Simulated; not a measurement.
# Mo6Se8Sn, PBE: a self-consistent calculation at fixed positions

Program: an electronic-structure code (development build), plane waves with its own PAW datasets. The cell is a known structure type with other elements put in, then strained and with its atoms displaced. It was generated, and needn't be a real material.

## Input

Lengths are in Å, energies in eV and positions fractional. Keys for the starting density, mixing and convergence are left out.

```yaml
crystal:
  lattice:
    - [6.964711, 0.052351, 0.00761]
    - [0.100969, 6.888184, 0.000219]
    - [0.056592, 0.048287, 6.924753]
  atoms:
    - { symbol: Mo, position: [0.212835, 0.56565, 0.399431] }
    - { symbol: Mo, position: [0.423776, 0.228527, 0.571954] }
    - { symbol: Mo, position: [0.571498, 0.393864, 0.214358] }
    - { symbol: Mo, position: [0.787102, 0.43334, 0.58277] }
    - { symbol: Mo, position: [0.58741, 0.763691, 0.437183] }
    - { symbol: Mo, position: [0.411528, 0.603015, 0.761487] }
    - { symbol: Se, position: [0.73513, 0.147267, 0.382589] }
    - { symbol: Se, position: [0.369527, 0.745937, 0.157349] }
    - { symbol: Se, position: [0.117798, 0.363118, 0.766225] }
    - { symbol: Se, position: [0.261529, 0.891758, 0.622967] }
    - { symbol: Se, position: [0.600868, 0.267838, 0.885138] }
    - { symbol: Se, position: [0.869227, 0.623274, 0.253036] }
    - { symbol: Sn, position: [0.992197, 0.001125, 0.98992] }
    - { symbol: Se, position: [0.245918, 0.234451, 0.265757] }
    - { symbol: Se, position: [0.759054, 0.780756, 0.769394] }
kpoints:
  mp_grid: { grid: [3, 3, 3], shift: [0.0, 0.0, 0.0] }
magnetization:
  spin_polarized: false
scf:
  occupations: { method: fermi_dirac }
  lower_state_search: "off"
hamiltonian:
  pseudopotentials: { kind: paw }
  xc: pbe
basis:
  ecutwfc: 420
```

## Result

- Free energy: -79517.4951 eV per cell, -5301.1663 eV per atom (its zero depends on the PAW datasets)
- Energy extrapolated to zero smearing: -79517.3532 eV per cell
- Valence electrons: 226
- k-points at the start of the run: 14
- Spin: not polarised

Electrons near each atom are the smooth valence density's integral over a sphere (radii in Å: Mo 1.40, Se 1.40, Sn 1.40). The spheres may overlap, only waves up to 11 Å⁻¹ are summed, and the values aren't ionic charges.

| Atom | Electrons |
|---|---|
| Mo 1 | 12.72 |
| Mo 2 | 12.75 |
| Mo 3 | 12.81 |
| Mo 4 | 12.60 |
| Mo 5 | 12.68 |
| Mo 6 | 12.57 |
| Se 7 | 15.36 |
| Se 8 | 15.25 |
| Se 9 | 15.06 |
| Se 10 | 15.18 |
| Se 11 | 15.20 |
| Se 12 | 15.17 |
| Sn 13 | 11.98 |
| Se 14 | 15.24 |
| Se 15 | 15.08 |

Long-wave Fourier components of the smooth valence density, as its integral over the cell times exp(-iG·r), in electrons:

| h k l | d, Å | Re | Im |
|---|---|---|---|
| 1 0 0 | 6.963 | -27.4 | -1.03 |
| 0 0 1 | 6.925 | -28.1 | -1.75 |
| 0 1 0 | 6.887 | -24.7 | -3.77 |
| 1 1 0 | 4.952 | 7.18 | 0.36 |
| 1 0 1 | 4.933 | 10.6 | 3.94 |
| 0 1 1 | 4.900 | 8.06 | 4.83 |
| 1 0 -1 | 4.888 | 10.3 | -0.02 |
| 0 1 -1 | 4.866 | 6.99 | -5.07 |
| 1 -1 0 | 4.843 | 5.58 | -3.68 |
| 1 1 1 | 4.050 | 21.2 | 2.95 |
| 1 1 -1 | 4.006 | 15.1 | 7.73 |
| 1 -1 1 | 3.972 | 14.3 | 4.80 |
| 1 -1 -1 | 3.966 | 22.5 | -4.66 |
| 2 0 0 | 3.482 | -32.3 | 2.02 |

This state isn't known to be the ground state.
